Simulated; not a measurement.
# IrCs2Br6, PBE +U with spin-orbit coupling: a self-consistent calculation at fixed positions

Program: an electronic-structure code (development build), plane waves with its own PAW datasets. The cell is a known structure type with other elements put in, at an estimated volume. It was generated, and needn't be a real material.

## Input

Lengths are in Å, energies in eV and positions fractional. Keys for the starting density, mixing and convergence are left out.

```yaml
crystal:
  lattice:
    - [0.0, 5.60022862, 5.60022862]
    - [5.60022862, 0.0, 5.60022862]
    - [5.60022862, 5.60022862, 0.0]
  atoms:
    - { symbol: Ir, position: [0.0, 0.0, 0.0] }
    - { symbol: Cs, position: [0.25, 0.25, 0.25] }
    - { symbol: Cs, position: [0.75, 0.75, 0.75] }
    - { symbol: Br, position: [0.782110928, 0.217889072, 0.217889072] }
    - { symbol: Br, position: [0.217889072, 0.782110928, 0.782110928] }
    - { symbol: Br, position: [0.217889072, 0.782110928, 0.217889072] }
    - { symbol: Br, position: [0.782110928, 0.217889072, 0.782110928] }
    - { symbol: Br, position: [0.217889072, 0.217889072, 0.782110928] }
    - { symbol: Br, position: [0.782110928, 0.782110928, 0.217889072] }
kpoints:
  mp_grid: { grid: [3, 3, 3], shift: [0.0, 0.0, 0.0] }
magnetization:
  noncollinear: true
  spin_orbit: true
scf:
  occupations: { method: fermi_dirac }
hamiltonian:
  pseudopotentials: { kind: paw_fr }
  xc: pbe
  hubbard:
    projectors: all-electron-ortho-atomic
    sites: [{ species: Ir, l: d, u_eff: 2.22 }]
basis:
  ecutwfc: 420
```

## Result

- Free energy: -40026.0304 eV per cell, -4447.3367 eV per atom (its zero depends on the PAW datasets)
- Energy extrapolated to zero smearing: -40025.9542 eV per cell
- Valence electrons: 77
- k-points at the start of the run: 4
- Spin: spinor wavefunctions, with every site's spin moment under 0.01 μB

Electrons near each atom are the smooth valence density's integral over a sphere (radii in Å: Ir 1.40, Cs 1.40, Br 1.40). The spheres may overlap, only waves up to 11 Å⁻¹ are summed, and the values aren't ionic charges.

| Atom | Electrons |
|---|---|
| Ir 1 | 16.07 |
| Cs 2 | 6.67 |
| Cs 3 | 6.67 |
| Br 4 | 6.13 |
| Br 5 | 6.13 |
| Br 6 | 6.13 |
| Br 7 | 6.13 |
| Br 8 | 6.13 |
| Br 9 | 6.13 |

Eigenvalues of the Hubbard occupation matrices (spin and orbital together):

- Ir 1 5d: 0.55 0.55 0.55 0.55 0.75 0.75 0.99 0.99 0.99 0.99

Long-wave Fourier components of the smooth valence density, as its integral over the cell times exp(-iG·r), in electrons:

| h k l | d, Å | Re | Im |
|---|---|---|---|
| 0 0 1 | 6.467 | 21.9 | 0.00 |
| 0 1 0 | 6.467 | 21.9 | 0.00 |
| 1 0 0 | 6.467 | 21.9 | 0.00 |
| 1 1 1 | 6.467 | 21.9 | 0.00 |
| 0 1 1 | 5.600 | 13.5 | 0.00 |
| 1 0 1 | 5.600 | 13.5 | 0.00 |
| 1 1 0 | 5.600 | 13.5 | 0.00 |
| 0 1 -1 | 3.960 | 14.1 | 0.00 |
| 1 0 -1 | 3.960 | 14.1 | 0.00 |
| 1 1 2 | 3.960 | 14.1 | 0.00 |
| 1 2 1 | 3.960 | 14.1 | 0.00 |
| 1 -1 0 | 3.960 | 14.1 | 0.00 |
| 2 1 1 | 3.960 | 14.1 | 0.00 |
| 1 1 -1 | 3.377 | 9.69 | 0.00 |

A later search on this cell and these settings reached a state 14 meV per atom lower, so the state above isn't the ground state.
